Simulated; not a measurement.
# Ba4P2Ag2S2Zn2, a composed functional: a self-consistent calculation at fixed positions

Program: an electronic-structure code (development build), plane waves with its own PAW datasets. The cell is a stack of two films. It was generated, and needn't be a real material.

## Input

Lengths are in Å, energies in eV and positions fractional. Keys for the starting density, mixing and convergence are left out.

```yaml
crystal:
  lattice:
    - [9.51238, 0.009245, -0.160754]
    - [-0.004476, -4.575196, 0.033202]
    - [-0.147447, -0.062893, 8.640754]
  atoms:
    - { symbol: Ba, position: [0.989197, 0.981816, 0.353216] }
    - { symbol: Ba, position: [0.486556, 0.985165, 0.356816] }
    - { symbol: P, position: [0.23488, 0.972969, 0.06996] }
    - { symbol: P, position: [0.746499, 0.485238, 0.205413] }
    - { symbol: Ag, position: [0.739132, 0.959295, 0.073403] }
    - { symbol: Ag, position: [0.237015, 0.456086, 0.204027] }
    - { symbol: S, position: [0.826265, 0.458017, 0.555194] }
    - { symbol: S, position: [0.341196, 0.930394, 0.720925] }
    - { symbol: Ba, position: [0.596406, 0.440256, 0.880437] }
    - { symbol: Ba, position: [0.087287, 0.43211, 0.884614] }
    - { symbol: Zn, position: [0.326123, 0.459935, 0.56819] }
    - { symbol: Zn, position: [0.836743, 0.942961, 0.730357] }
kpoints:
  mp_grid: { grid: [2, 4, 2], shift: [0.5, 0.5, 0.5] }
magnetization:
  spin_polarized: false
scf:
  occupations: { method: fermi_dirac }
  lower_state_search: "off"
hamiltonian:
  pseudopotentials: { kind: paw }
  xc: { exchange: { pbe: 0.45, rpbe: 0.55 }, correlation: pbe }
total_charge: 2
basis:
  ecutwfc: 420
```

## Result

- Free energy: -48998.0894 eV per cell, -4083.1741 eV per atom (its zero depends on the PAW datasets)
- Energy extrapolated to zero smearing: -48997.9735 eV per cell
- Valence electrons: 122
- k-points at the start of the run: 8
- Spin: not polarised

Electrons near each atom are the smooth valence density's integral over a sphere (radii in Å: Ba 1.40, P 1.39, Ag 1.40, S 1.32, Zn 1.40). The spheres may overlap, only waves up to 11 Å⁻¹ are summed, and the values aren't ionic charges.

| Atom | Electrons |
|---|---|
| Ba 1 | 7.30 |
| Ba 2 | 7.29 |
| P 3 | 4.31 |
| P 4 | 4.27 |
| Ag 5 | 18.07 |
| Ag 6 | 18.04 |
| S 7 | 5.08 |
| S 8 | 5.10 |
| Ba 9 | 7.32 |
| Ba 10 | 7.34 |
| Zn 11 | 10.94 |
| Zn 12 | 10.89 |

Long-wave Fourier components of the smooth valence density, as its integral over the cell times exp(-iG·r), in electrons:

| h k l | d, Å | Re | Im |
|---|---|---|---|
| 1 0 0 | 9.508 | 1.09 | 0.17 |
| 0 0 1 | 8.636 | 10.9 | -10.3 |
| 1 0 -1 | 6.504 | 11.9 | 11.8 |
| 1 0 1 | 6.288 | -7.29 | 13.0 |
| 2 0 0 | 4.754 | -36.4 | 10.2 |
| 0 1 0 | 4.575 | 0.35 | -1.72 |
| 0 0 2 | 4.318 | -9.71 | -16.7 |
| 2 0 -1 | 4.226 | -4.20 | -34.4 |
| 1 -1 0 | 4.125 | 13.3 | 31.5 |
| 1 1 0 | 4.120 | -6.49 | 33.0 |
| 2 0 1 | 4.106 | -28.6 | -12.9 |
| 0 1 1 | 4.067 | 5.21 | 2.91 |
| 0 1 -1 | 4.019 | 9.96 | -0.23 |
| 1 0 -2 | 3.983 | -5.23 | 7.21 |

This state isn't known to be the ground state.
